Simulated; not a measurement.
# V2P2, r2SCANh: a self-consistent calculation at fixed positions

Program: an electronic-structure code (development build), plane waves with its own PAW datasets. The cell matches entry 1539250 of the Crystallography Open Database, at 1.027 times its volume per atom.

## Input

Lengths are in Å, energies in eV and positions fractional. Keys for the starting density, mixing and convergence are left out.

```yaml
crystal:
  lattice:
    - [3.20869681, 0.0, 0.0]
    - [-1.6043484, 2.77881216, 0.0]
    - [0.0, 0.0, 6.27613023]
  atoms:
    - { symbol: V, position: [0.0, 0.0, 0.0], spin: 2.0 }
    - { symbol: V, position: [0.0, 0.0, 0.5], spin: -2.0 }
    - { symbol: P, position: [0.3333, 0.6667, 0.25] }
    - { symbol: P, position: [0.6666, 0.3333, 0.75] }
kpoints:
  mp_grid: { grid: [6, 6, 3], shift: [0, 0, 0] }
magnetization:
  spin_polarized: true
scf:
  occupations: { method: fermi_dirac, width: 0.0155 }
hamiltonian:
  pseudopotentials: { kind: paw }
  xc: r2scanh
basis:
  ecutwfc: 500
```

## Result

- Free energy: -7353.9643 eV per cell, -1838.4911 eV per atom (its zero depends on the PAW datasets)
- Energy extrapolated to zero smearing: -7353.9643 eV per cell
- Valence electrons: 36
- k-points at the start of the run: 34
- Spin: collinear
- Total spin moment of the cell: about -0.1 μB

Electrons near each atom are the smooth valence density's integral over a sphere (radii in Å: V 1.40, P 1.39). The spheres may overlap, only waves up to 11 Å⁻¹ are summed, and the values aren't ionic charges. The spin moments are the program's own, from other spheres that don't overlap.

| Atom | Electrons | Spin moment, μB |
|---|---|---|
| V 1 | 12.48 | 0.76 |
| V 2 | 12.48 | -0.86 |
| P 3 | 4.96 | 0.01 |
| P 4 | 4.96 | 0.01 |

Long-wave Fourier components of the smooth valence density, as its integral over the cell times exp(-iG·r), in electrons:

| h k l | d, Å | Re | Im |
|---|---|---|---|
| 0 0 2 | 3.138 | 13.2 | 0.00 |
| 1 -1 0 | 2.779 | 14.2 | 0.00 |
| 1 0 0 | 2.779 | 14.2 | 0.00 |
| 0 1 0 | 2.779 | 14.2 | 0.00 |
| 1 0 1 | 2.541 | -1.96 | 0.00 |
| 1 0 -1 | 2.541 | 1.95 | 0.00 |
| 1 -1 1 | 2.541 | 1.95 | 0.00 |
| 1 -1 -1 | 2.541 | -1.96 | 0.00 |
| 0 1 1 | 2.541 | 1.95 | 0.00 |
| 0 1 -1 | 2.541 | -1.95 | 0.00 |
| 1 0 2 | 2.080 | 12.2 | 0.00 |
| 1 0 -2 | 2.080 | 12.2 | 0.00 |
| 1 -1 2 | 2.080 | 12.2 | 0.00 |
| 1 -1 -2 | 2.080 | 12.2 | 0.00 |

This state isn't known to be the ground state.
